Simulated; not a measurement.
# Yb4In2Ge4, PBE: a self-consistent calculation at fixed positions

Program: an electronic-structure code (development build), plane waves with its own PAW datasets. The cell is strained, with displaced atoms. It was generated, and needn't be a real material.

## Input

Lengths are in Å, energies in eV and positions fractional. Keys for the starting density, mixing and convergence are left out.

```yaml
crystal:
  lattice:
    - [7.210671, 0.042456, -0.070591]
    - [0.042456, 7.08924, -0.105478]
    - [-0.042193, -0.063045, 4.337239]
  atoms:
    - { symbol: Yb, position: [0.177803, 0.671138, 0.503563] }
    - { symbol: Yb, position: [0.335837, 0.172714, 0.492511] }
    - { symbol: Yb, position: [0.828502, 0.330727, 0.502014] }
    - { symbol: Yb, position: [0.6743, 0.820912, 0.499021] }
    - { symbol: In, position: [0.992374, 0.002338, 0.014503] }
    - { symbol: In, position: [0.490992, 0.502157, 0.995823] }
    - { symbol: Ge, position: [0.373823, 0.873061, 0.007751] }
    - { symbol: Ge, position: [0.118579, 0.370456, 0.003528] }
    - { symbol: Ge, position: [0.626068, 0.122777, 0.001285] }
    - { symbol: Ge, position: [0.88126, 0.625933, 0.997247] }
kpoints:
  mp_grid: { grid: [3, 3, 4], shift: [0.0, 0.5, 0.5] }
magnetization:
  spin_polarized: false
scf:
  occupations: { method: fermi_dirac }
  lower_state_search: "off"
hamiltonian:
  pseudopotentials: { kind: paw }
  xc: pbe
basis:
  ecutwfc: 420
```

## Result

- Free energy: -83561.6947 eV per cell, -8356.1695 eV per atom (its zero depends on the PAW datasets)
- Energy extrapolated to zero smearing: -83561.4913 eV per cell
- Valence electrons: 178
- k-points at the start of the run: 18
- Spin: not polarised

Electrons near each atom are the smooth valence density's integral over a sphere (radii in Å: Yb 1.40, In 1.40, Ge 1.40). The spheres may overlap, only waves up to 11 Å⁻¹ are summed, and the values aren't ionic charges.

| Atom | Electrons |
|---|---|
| Yb 1 | 22.10 |
| Yb 2 | 22.08 |
| Yb 3 | 22.09 |
| Yb 4 | 22.09 |
| In 5 | 11.47 |
| In 6 | 11.48 |
| Ge 7 | 13.09 |
| Ge 8 | 13.11 |
| Ge 9 | 13.09 |
| Ge 10 | 13.11 |

Long-wave Fourier components of the smooth valence density, as its integral over the cell times exp(-iG·r), in electrons:

| h k l | d, Å | Re | Im |
|---|---|---|---|
| 1 0 0 | 7.209 | -0.47 | 0.19 |
| 0 1 0 | 7.087 | -1.07 | 0.55 |
| 1 1 0 | 5.083 | -21.0 | 0.41 |
| 1 -1 0 | 5.025 | -21.7 | 1.07 |
| 0 0 1 | 4.335 | -12.8 | -1.70 |
| 1 0 -1 | 3.747 | 2.81 | -0.46 |
| 0 1 -1 | 3.747 | 2.25 | 1.79 |
| 1 0 1 | 3.684 | 0.74 | -0.18 |
| 0 1 1 | 3.651 | 0.57 | -2.62 |
| 2 0 0 | 3.605 | -21.4 | 3.89 |
| 0 2 0 | 3.543 | -24.2 | -1.14 |
| 1 1 -1 | 3.356 | 11.9 | -0.29 |
| 1 -1 1 | 3.294 | 10.4 | 0.80 |
| 1 -1 -1 | 3.271 | 10.7 | 2.88 |

This state isn't known to be the ground state.
